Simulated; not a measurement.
# Si4Ir4, r2SCAN: a self-consistent calculation at fixed positions

Program: an electronic-structure code (development build), plane waves with its own PAW datasets. The cell is strained, with displaced atoms. It was generated, and needn't be a real material.

## Input

Lengths are in Å, energies in eV and positions fractional. Keys for the starting density, mixing and convergence are left out.

```yaml
crystal:
  lattice:
    - [5.602367, 0.142503, -0.072521]
    - [0.082328, 3.268715, -0.005992]
    - [-0.08185, -0.011706, 6.437291]
  atoms:
    - { symbol: Si, position: [0.193516, 0.238099, 0.592095] }
    - { symbol: Si, position: [0.323329, 0.811767, 0.105159] }
    - { symbol: Si, position: [0.686052, 0.271025, 0.949882] }
    - { symbol: Si, position: [0.802826, 0.775604, 0.444364] }
    - { symbol: Ir, position: [0.064993, 0.227394, 0.203137] }
    - { symbol: Ir, position: [0.495145, 0.788846, 0.689871] }
    - { symbol: Ir, position: [0.53811, 0.192851, 0.302325] }
    - { symbol: Ir, position: [0.941627, 0.741584, 0.817506] }
kpoints:
  mp_grid: { grid: [3, 6, 3], shift: [0.5, 0.5, 0.5] }
magnetization:
  spin_polarized: false
scf:
  occupations: { method: fermi_dirac, width: 0.1408 }
  lower_state_search: "off"
hamiltonian:
  pseudopotentials: { kind: paw }
  xc: r2scan
basis:
  ecutwfc: 500
```

## Result

- Free energy: -50353.1049 eV per cell, -6294.1381 eV per atom (its zero depends on the PAW datasets)
- Energy extrapolated to zero smearing: -50353.0084 eV per cell
- Valence electrons: 84
- k-points at the start of the run: 27
- Spin: not polarised

Electrons near each atom are the smooth valence density's integral over a sphere (radii in Å: Si 1.40, Ir 1.40). The spheres may overlap, only waves up to 11 Å⁻¹ are summed, and the values aren't ionic charges.

| Atom | Electrons |
|---|---|
| Si 1 | 3.70 |
| Si 2 | 4.60 |
| Si 3 | 3.97 |
| Si 4 | 4.07 |
| Ir 5 | 16.37 |
| Ir 6 | 16.33 |
| Ir 7 | 16.57 |
| Ir 8 | 16.27 |

Long-wave Fourier components of the smooth valence density, as the integral over the cell of the density times exp(-iG·r), in electrons:

| h k l | d, Å | Re | Im |
|---|---|---|---|
| 0 0 1 | 6.436 | 0.06 | -1.24 |
| 1 0 0 | 5.596 | -2.20 | 2.51 |
| 1 0 -1 | 4.277 | 20.4 | -0.30 |
| 1 0 1 | 4.170 | 8.48 | -0.28 |
| 0 1 0 | 3.266 | 8.19 | 0.39 |
| 0 0 2 | 3.218 | -29.4 | 0.40 |
| 0 1 -1 | 2.915 | 31.8 | 3.53 |
| 0 1 1 | 2.909 | -35.4 | -2.94 |
| 1 1 0 | 2.885 | -9.88 | -0.79 |
| 1 0 -2 | 2.821 | 9.74 | -2.66 |
| 2 0 0 | 2.798 | 28.2 | -4.29 |
| 1 -1 0 | 2.760 | 0.01 | 0.06 |
| 1 0 2 | 2.759 | -7.21 | 2.72 |
| 1 1 -1 | 2.648 | 0.19 | 2.84 |

This state isn't known to be the ground state.
